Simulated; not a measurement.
# Eu4O4, PBE: a self-consistent calculation at fixed positions

Program: an electronic-structure code (development build), plane waves with its own PAW datasets. The cell is disordered. It was generated, and needn't be a real material.

## Input

Lengths are in Å, energies in eV and positions fractional. Keys for the starting density, mixing and convergence are left out.

```yaml
crystal:
  lattice:
    - [5.686511, -0.277663, 0.996571]
    - [-0.974811, 4.545137, -0.622314]
    - [0.499042, 0.194675, 6.182471]
  atoms:
    - { symbol: Eu, position: [0.987728, 0.752941, 0.316293] }
    - { symbol: Eu, position: [0.722495, 0.198648, 0.665367] }
    - { symbol: Eu, position: [0.386425, 0.443212, 0.416434] }
    - { symbol: Eu, position: [0.171362, 0.256653, 0.940141] }
    - { symbol: O, position: [0.856976, 0.736939, 0.786793] }
    - { symbol: O, position: [0.820107, 0.497662, 0.997898] }
    - { symbol: O, position: [0.515407, 0.024531, 0.15423] }
    - { symbol: O, position: [0.784389, 0.173103, 0.243114] }
kpoints:
  mp_grid: { grid: [4, 4, 3], shift: [0.5, 0.5, 0.5] }
magnetization:
  spin_polarized: false
scf:
  occupations: { method: fermi_dirac }
  lower_state_search: "off"
hamiltonian:
  pseudopotentials: { kind: paw }
  xc: pbe
basis:
  ecutwfc: 420
```

## Result

- Free energy: -37306.5878 eV per cell, -4663.3235 eV per atom (its zero depends on the PAW datasets)
- Energy extrapolated to zero smearing: -37305.1120 eV per cell
- Valence electrons: 92
- k-points at the start of the run: 24
- Spin: not polarised

Electrons near each atom are the smooth valence density's integral over a sphere (radii in Å: Eu 1.40, O 0.95). The spheres may overlap, only waves up to 11 Å⁻¹ are summed, and the values aren't ionic charges.

| Atom | Electrons |
|---|---|
| Eu 1 | 14.86 |
| Eu 2 | 14.83 |
| Eu 3 | 14.83 |
| Eu 4 | 14.82 |
| O 5 | 5.43 |
| O 6 | 5.49 |
| O 7 | 5.42 |
| O 8 | 5.50 |

Long-wave Fourier components of the smooth valence density, as its integral over the cell times exp(-iG·r), in electrons:

| h k l | d, Å | Re | Im |
|---|---|---|---|
| 0 0 1 | 6.001 | -1.86 | -7.35 |
| 1 0 0 | 5.413 | 9.01 | 8.69 |
| 1 0 1 | 4.569 | 1.36 | -3.81 |
| 0 1 0 | 4.504 | -6.17 | -16.9 |
| 1 -1 0 | 3.998 | 3.34 | -4.87 |
| 1 -1 1 | 3.717 | -4.85 | -0.51 |
| 0 1 -1 | 3.699 | -7.30 | -7.00 |
| 1 0 -1 | 3.630 | 16.1 | -3.19 |
| 0 1 1 | 3.513 | 16.0 | -4.25 |
| 1 1 0 | 3.097 | -1.87 | 19.5 |
| 1 -1 -1 | 3.038 | 4.89 | 0.63 |
| 0 0 2 | 3.000 | -4.88 | 11.1 |
| 1 0 2 | 2.921 | 11.8 | -6.91 |
| 1 1 1 | 2.863 | -10.5 | -21.4 |

This state isn't known to be the ground state.
